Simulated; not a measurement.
# ScB12, PBEsol: a self-consistent calculation at fixed positions

Program: an electronic-structure code (development build), plane waves with its own PAW datasets. The cell is a slab in vacuum. It was generated, and needn't be a real material.

## Input

Lengths are in Å, energies in eV and positions fractional. Keys for the starting density, mixing and convergence are left out.

```yaml
crystal:
  lattice:
    - [5.274581, 0.0, 0.0]
    - [2.614014, 4.427324, 0.0]
    - [0.0, 0.0, 19.79457395]
  atoms:
    - { symbol: Sc, position: [0.103822, 0.101908, 0.463642] }
    - { symbol: B, position: [0.564944, 0.527009, 0.42941061] }
    - { symbol: B, position: [0.52934, 0.218218, 0.43362583] }
    - { symbol: B, position: [0.105537, 0.413823, 0.56450294] }
    - { symbol: B, position: [0.131215, 0.772329, 0.57058939] }
    - { symbol: B, position: [0.682767, 0.653751, 0.49296917] }
    - { symbol: B, position: [0.448544, 0.747644, 0.56252419] }
    - { symbol: B, position: [0.473738, 0.077879, 0.57003071] }
    - { symbol: B, position: [0.654005, 0.009893, 0.49865239] }
    - { symbol: B, position: [0.009836, 0.661055, 0.49884875] }
    - { symbol: B, position: [0.771396, 0.096235, 0.56832721] }
    - { symbol: B, position: [0.78245, 0.420119, 0.56904718] }
    - { symbol: B, position: [0.245735, 0.542836, 0.43050342] }
kpoints:
  mp_grid: { grid: [4, 4, 1], shift: [0.0, 0.0, 0.0] }
magnetization:
  spin_polarized: false
scf:
  occupations: { method: fermi_dirac, width: 0.0813 }
  lower_state_search: "off"
hamiltonian:
  pseudopotentials: { kind: paw }
  xc: pbesol
efield:
  axis: 3
  dipole_correction: true
  amplitude: 0.283
basis:
  ecutwfc: 420
```

## Result

- Free energy: -3936.0285 eV per cell, -302.7714 eV per atom (its zero depends on the PAW datasets)
- Energy extrapolated to zero smearing: -3935.9945 eV per cell
- Valence electrons: 47
- k-points at the start of the run: 10
- Spin: not polarised

Electrons near each atom are the smooth valence density's integral over a sphere (radii in Å: Sc 1.40, B 1.15). The spheres may overlap, only waves up to 11 Å⁻¹ are summed, and the values aren't ionic charges.

| Atom | Electrons |
|---|---|
| Sc 1 | 9.53 |
| B 2 | 3.16 |
| B 3 | 3.34 |
| B 4 | 3.14 |
| B 5 | 3.13 |
| B 6 | 3.47 |
| B 7 | 3.35 |
| B 8 | 3.28 |
| B 9 | 3.72 |
| B 10 | 3.47 |
| B 11 | 3.43 |
| B 12 | 3.26 |
| B 13 | 3.25 |

Long-wave Fourier components of the smooth valence density, as its integral over the cell times exp(-iG·r), in electrons:

| h k l | d, Å | Re | Im |
|---|---|---|---|
| 0 0 1 | 19.795 | -43.4 | 0.93 |
| 0 0 2 | 9.897 | 34.0 | -1.29 |
| 0 0 3 | 6.598 | -21.5 | 0.74 |
| 0 0 4 | 4.949 | 9.33 | 0.69 |
| 1 0 0 | 4.542 | 2.21 | -2.03 |
| 1 1 0 | 4.521 | 1.74 | -3.25 |
| 0 1 0 | 4.427 | 2.80 | -2.78 |
| 1 0 1 | 4.427 | -3.97 | 2.05 |
| 1 0 -1 | 4.427 | -0.87 | 1.67 |
| 1 1 1 | 4.407 | -1.86 | 2.10 |
| 1 1 -1 | 4.407 | -0.95 | 4.51 |
| 0 1 1 | 4.321 | -4.27 | 2.86 |
| 0 1 -1 | 4.321 | -1.59 | 2.19 |
| 1 0 2 | 4.128 | 5.76 | -1.46 |

This state isn't known to be the ground state.
